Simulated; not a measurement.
# Cu2Bi2Ba2, PBE: a self-consistent calculation at fixed positions

Program: an electronic-structure code (development build), plane waves with its own PAW datasets. The cell matches entry 1527798 of the Crystallography Open Database, at 1.002 times its volume per atom.

## Input

Lengths are in Å, energies in eV and positions fractional. Keys for the starting density, mixing and convergence are left out.

```yaml
crystal:
  lattice:
    - [4.729572, 0.0, 0.0]
    - [-2.364786, 4.095933, 0.0]
    - [0.0, 0.0, 9.445133]
  atoms:
    - { symbol: Cu, position: [0.3333, 0.6667, 0.75] }
    - { symbol: Cu, position: [0.6666, 0.3333, 0.25] }
    - { symbol: Bi, position: [0.3333, 0.6667, 0.25] }
    - { symbol: Bi, position: [0.6666, 0.3333, 0.75] }
    - { symbol: Ba, position: [0.0, 0.0, 0.0] }
    - { symbol: Ba, position: [0.0, 0.0, 0.5] }
kpoints:
  mp_grid: { grid: [5, 5, 2], shift: [0.0, 0.0, 0.0] }
magnetization:
  spin_polarized: false
scf:
  occupations: { method: fermi_dirac }
  lower_state_search: "off"
hamiltonian:
  pseudopotentials: { kind: paw }
  xc: pbe
basis:
  ecutwfc: 420
```

## Result

- Free energy: -49945.8638 eV per cell, -8324.3106 eV per atom (its zero depends on the PAW datasets)
- Energy extrapolated to zero smearing: -49945.8480 eV per cell
- Valence electrons: 88
- k-points at the start of the run: 18
- Spin: not polarised

Electrons near each atom are the smooth valence density's integral over a sphere (radii in Å: Cu 1.40, Bi 1.40, Ba 1.40). The spheres may overlap, only waves up to 11 Å⁻¹ are summed, and the values aren't ionic charges.

| Atom | Electrons |
|---|---|
| Cu 1 | 18.40 |
| Cu 2 | 18.40 |
| Bi 3 | 13.03 |
| Bi 4 | 13.03 |
| Ba 5 | 7.41 |
| Ba 6 | 7.41 |

Long-wave Fourier components of the smooth valence density, as the integral over the cell of the density times exp(-iG·r), in electrons:

| h k l | d, Å | Re | Im |
|---|---|---|---|
| 0 0 2 | 4.723 | -44.3 | 0.00 |
| 0 1 0 | 4.096 | -16.1 | 0.00 |
| 1 0 0 | 4.096 | -16.1 | -0.01 |
| 1 -1 0 | 4.096 | -16.1 | -0.01 |
| 0 1 1 | 3.758 | -10.5 | 0.00 |
| 0 1 -1 | 3.758 | 10.5 | 0.00 |
| 1 0 1 | 3.758 | 10.5 | 0.00 |
| 1 0 -1 | 3.758 | -10.5 | 0.00 |
| 1 -1 1 | 3.758 | -10.5 | 0.00 |
| 1 -1 -1 | 3.758 | 10.5 | 0.00 |
| 0 1 2 | 3.094 | 30.2 | 0.00 |
| 0 1 -2 | 3.094 | 30.2 | 0.00 |
| 1 0 2 | 3.094 | 30.2 | 0.01 |
| 1 0 -2 | 3.094 | 30.2 | 0.01 |

This state isn't known to be the ground state.
